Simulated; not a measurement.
# Cu4La4Mg2, r2SCAN: a self-consistent calculation at fixed positions

Program: an electronic-structure code (development build), plane waves with its own PAW datasets. The cell is strained, with displaced atoms. It was generated, and needn't be a real material.

## Input

Lengths are in Å, energies in eV and positions fractional. Keys for the starting density, mixing and convergence are left out.

```yaml
crystal:
  lattice:
    - [7.883698, 0.036573, 0.030721]
    - [0.036573, 8.094161, -0.049214]
    - [0.015371, -0.024623, 4.017356]
  atoms:
    - { symbol: Cu, position: [0.369047, 0.867825, 0.019575] }
    - { symbol: Cu, position: [0.130378, 0.366366, 0.991938] }
    - { symbol: Cu, position: [0.619124, 0.117436, 0.988733] }
    - { symbol: Cu, position: [0.873512, 0.626351, 0.996438] }
    - { symbol: La, position: [0.149028, 0.680938, 0.509357] }
    - { symbol: La, position: [0.32681, 0.171657, 0.506521] }
    - { symbol: La, position: [0.831625, 0.323935, 0.485531] }
    - { symbol: La, position: [0.662985, 0.82999, 0.499242] }
    - { symbol: Mg, position: [0.988883, 0.009492, 0.999776] }
    - { symbol: Mg, position: [0.498292, 0.495952, 0.000322] }
kpoints:
  mp_grid: { grid: [3, 3, 5], shift: [0.5, 0.5, 0.5] }
magnetization:
  spin_polarized: false
scf:
  occupations: { method: fermi_dirac }
  lower_state_search: "off"
hamiltonian:
  pseudopotentials: { kind: paw }
  xc: r2scan
basis:
  ecutwfc: 500
```

## Result

- Free energy: -55438.1404 eV per cell, -5543.8140 eV per atom (its zero depends on the PAW datasets)
- Energy extrapolated to zero smearing: -55437.9809 eV per cell
- Valence electrons: 140
- k-points at the start of the run: 23
- Spin: not polarised

Electrons near each atom are the smooth valence density's integral over a sphere (radii in Å: Cu 1.40, La 1.40, Mg 1.40). The spheres may overlap, only waves up to 11 Å⁻¹ are summed, and the values aren't ionic charges.

| Atom | Electrons |
|---|---|
| Cu 1 | 18.44 |
| Cu 2 | 18.44 |
| Cu 3 | 18.45 |
| Cu 4 | 18.45 |
| La 5 | 8.19 |
| La 6 | 8.21 |
| La 7 | 8.21 |
| La 8 | 8.20 |
| Mg 9 | 8.86 |
| Mg 10 | 8.82 |

Long-wave Fourier components of the smooth valence density, as its integral over the cell times exp(-iG·r), in electrons:

| h k l | d, Å | Re | Im |
|---|---|---|---|
| 0 1 0 | 8.093 | 1.63 | -0.10 |
| 1 0 0 | 7.883 | 0.37 | -0.40 |
| 1 1 0 | 5.673 | -25.0 | -0.01 |
| 1 -1 0 | 5.621 | -22.8 | 0.39 |
| 0 2 0 | 4.047 | 0.05 | -0.34 |
| 0 0 1 | 4.017 | 57.2 | 0.36 |
| 2 0 0 | 3.942 | 3.70 | 0.35 |
| 0 1 -1 | 3.616 | -1.88 | 0.84 |
| 1 2 0 | 3.614 | 28.2 | 2.33 |
| 1 0 1 | 3.591 | -1.87 | 0.44 |
| 1 -2 0 | 3.587 | -32.7 | 5.14 |
| 0 1 1 | 3.581 | 2.20 | -1.29 |
| 1 0 -1 | 3.568 | 0.11 | -1.92 |
| 2 1 0 | 3.557 | -28.6 | -0.98 |

This state isn't known to be the ground state.
